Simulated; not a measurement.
# Si4Tb2Co2, r2SCAN: a self-consistent calculation at fixed positions

Program: an electronic-structure code (development build), plane waves with its own PAW datasets. The cell matches entry 1541017 of the Crystallography Open Database, at 0.982 times its volume per atom.

## Input

Lengths are in Å, energies in eV and positions fractional. Keys for the starting density, mixing and convergence are left out.

```yaml
crystal:
  lattice:
    - [2.00846484, 8.09250794, 0.0]
    - [2.00846484, -8.09250794, 0.0]
    - [0.0, 0.0, -3.94834069]
  atoms:
    - { symbol: Si, position: [0.2638, 0.7362, 0.25] }
    - { symbol: Si, position: [0.7362, 0.2638, 0.75] }
    - { symbol: Tb, position: [0.1117, 0.8883, 0.75] }
    - { symbol: Tb, position: [0.8883, 0.1117, 0.25] }
    - { symbol: Si, position: [0.4456, 0.5544, 0.75] }
    - { symbol: Si, position: [0.5544, 0.4456, 0.25] }
    - { symbol: Co, position: [0.6827, 0.3173, 0.25] }
    - { symbol: Co, position: [0.3173, 0.6827, 0.75] }
kpoints:
  mp_grid: { grid: [5, 5, 5], shift: [0.0, 0.0, 0.5] }
magnetization:
  spin_polarized: true
scf:
  occupations: { method: cold, width: 0.012 }
hamiltonian:
  pseudopotentials: { kind: paw }
  xc: r2scan
basis:
  ecutwfc: 500
```

## Result

- Free energy: -32737.9511 eV per cell, -4092.2439 eV per atom (its zero depends on the PAW datasets)
- Energy extrapolated to zero smearing: -32737.9511 eV per cell
- Valence electrons: 88
- k-points at the start of the run: 63 (the crystal's symmetry wasn't imposed)
- Spin: collinear
- Total spin moment of the cell: about 0.0 μB

Electrons near each atom are the smooth valence density's integral over a sphere (radii in Å: Si 1.40, Tb 1.40, Co 1.39). The spheres may overlap, only waves up to 11 Å⁻¹ are summed, and the values aren't ionic charges. The spin moments are the program's own, from other spheres that don't overlap.

| Atom | Electrons | Spin moment, μB |
|---|---|---|
| Si 1 | 3.99 | 0.00 |
| Si 2 | 3.99 | 0.00 |
| Tb 3 | 16.81 | 6.02 |
| Tb 4 | 16.81 | -6.02 |
| Si 5 | 3.65 | 0.01 |
| Si 6 | 3.65 | -0.01 |
| Co 7 | 17.60 | 0.05 |
| Co 8 | 17.60 | -0.05 |

Long-wave Fourier components of the smooth valence density, as its integral over the cell times exp(-iG·r), in electrons:

| h k l | d, Å | Re | Im |
|---|---|---|---|
| 1 -1 0 | 8.092 | -17.2 | 0.00 |
| 2 -2 0 | 4.046 | -25.4 | 0.00 |
| 0 1 0 | 3.899 | 5.35 | 0.00 |
| 1 0 0 | 3.899 | 5.35 | 0.00 |
| 1 -1 1 | 3.549 | 3.40 | 0.00 |
| 1 -1 -1 | 3.549 | -3.40 | 0.00 |
| 1 -2 0 | 3.222 | 12.2 | 0.00 |
| 2 -1 0 | 3.222 | 12.2 | 0.00 |
| 2 -2 1 | 2.826 | 29.1 | 0.00 |
| 2 -2 -1 | 2.826 | -29.1 | 0.00 |
| 0 1 1 | 2.774 | -34.9 | 0.00 |
| 0 1 -1 | 2.774 | 34.9 | 0.00 |
| 1 0 1 | 2.774 | 34.9 | 0.00 |
| 1 0 -1 | 2.774 | -34.9 | 0.00 |

This state isn't known to be the ground state. An open f shell has many self-consistent states, and a run often ends in a higher one.
